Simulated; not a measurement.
# S8Cs2Bi4Cu2Cd, a composed functional: a self-consistent calculation at fixed positions

Program: an electronic-structure code (development build), plane waves with its own PAW datasets. The cell is a crystal's, with a point defect. It was generated, and needn't be a real material.

## Input

Lengths are in Å, energies in eV and positions fractional. Keys for the starting density, mixing and convergence are left out.

```yaml
crystal:
  lattice:
    - [4.09471, -0.001958, -0.001737]
    - [2.050771, -7.168941, 0.003896]
    - [0.006212, 0.009768, -14.710425]
  atoms:
    - { symbol: S, position: [0.254331, 0.501168, 0.644132] }
    - { symbol: S, position: [0.785116, 0.49259, 0.13413] }
    - { symbol: Cs, position: [0.0933, 0.79823, 0.995437] }
    - { symbol: Cs, position: [0.892447, 0.220588, 0.485244] }
    - { symbol: S, position: [0.966815, 0.986018, 0.773321] }
    - { symbol: S, position: [0.986613, 0.035284, 0.266722] }
    - { symbol: S, position: [0.264089, 0.483101, 0.351328] }
    - { symbol: S, position: [0.760871, 0.527067, 0.864797] }
    - { symbol: Bi, position: [0.381874, 0.240051, 0.799115] }
    - { symbol: Bi, position: [0.598891, 0.753036, 0.322402] }
    - { symbol: Bi, position: [0.708187, 0.690627, 0.711699] }
    - { symbol: Bi, position: [0.361306, 0.266209, 0.209197] }
    - { symbol: S, position: [0.412971, 0.158863, 0.992966] }
    - { symbol: S, position: [0.614477, 0.822515, 0.469091] }
    - { symbol: Cu, position: [0.086042, 0.736266, 0.517042] }
    - { symbol: Cu, position: [0.835204, 0.319224, 0.013681] }
    - { symbol: Cd, position: [0.699933, 0.41963, 0.287885] }
kpoints:
  mp_grid: { grid: [5, 3, 2], shift: [0.0, 0.5, 0.5] }
magnetization:
  spin_polarized: false
scf:
  occupations: { method: cold, width: 0.1035 }
  lower_state_search: "off"
hamiltonian:
  pseudopotentials: { kind: paw }
  xc: { exchange: pbe, correlation: lda }
basis:
  ecutwfc: 420
```

## Result

- Free energy: -90417.6099 eV per cell, -5318.6829 eV per atom (its zero depends on the PAW datasets)
- Energy extrapolated to zero smearing: -90417.6069 eV per cell
- Valence electrons: 184
- k-points at the start of the run: 15
- Spin: not polarised

Electrons near each atom are the smooth valence density's integral over a sphere (radii in Å: S 1.32, Cs 1.40, Bi 1.40, Cu 1.40, Cd 1.40). The spheres may overlap, only waves up to 11 Å⁻¹ are summed, and the values aren't ionic charges.

| Atom | Electrons |
|---|---|
| S 1 | 5.42 |
| S 2 | 5.55 |
| Cs 3 | 6.73 |
| Cs 4 | 6.74 |
| S 5 | 5.31 |
| S 6 | 5.35 |
| S 7 | 6.10 |
| S 8 | 5.33 |
| Bi 9 | 12.63 |
| Bi 10 | 13.15 |
| Bi 11 | 12.78 |
| Bi 12 | 13.02 |
| S 13 | 5.35 |
| S 14 | 5.88 |
| Cu 15 | 18.74 |
| Cu 16 | 18.65 |
| Cd 17 | 19.99 |

Long-wave Fourier components of the smooth valence density, as its integral over the cell times exp(-iG·r), in electrons:

| h k l | d, Å | Re | Im |
|---|---|---|---|
| 0 0 1 | 14.710 | -5.17 | -19.3 |
| 0 0 2 | 7.355 | -12.6 | 13.8 |
| 0 1 0 | 7.168 | -32.1 | -8.49 |
| 0 1 -1 | 6.447 | 14.3 | -54.6 |
| 0 1 1 | 6.440 | -14.8 | -28.8 |
| 0 1 -2 | 5.137 | 9.99 | 10.4 |
| 0 1 2 | 5.130 | 11.5 | 13.6 |
| 0 0 3 | 4.904 | 14.5 | 6.56 |
| 0 1 -3 | 4.050 | -20.5 | 6.59 |
| 0 1 3 | 4.045 | -12.1 | -10.1 |
| 1 1 0 | 3.938 | 5.58 | -8.42 |
| 1 0 0 | 3.936 | 2.35 | 23.3 |
| 1 1 1 | 3.805 | -17.0 | -29.9 |
| 1 1 -1 | 3.804 | 15.3 | -3.35 |

This state isn't known to be the ground state.
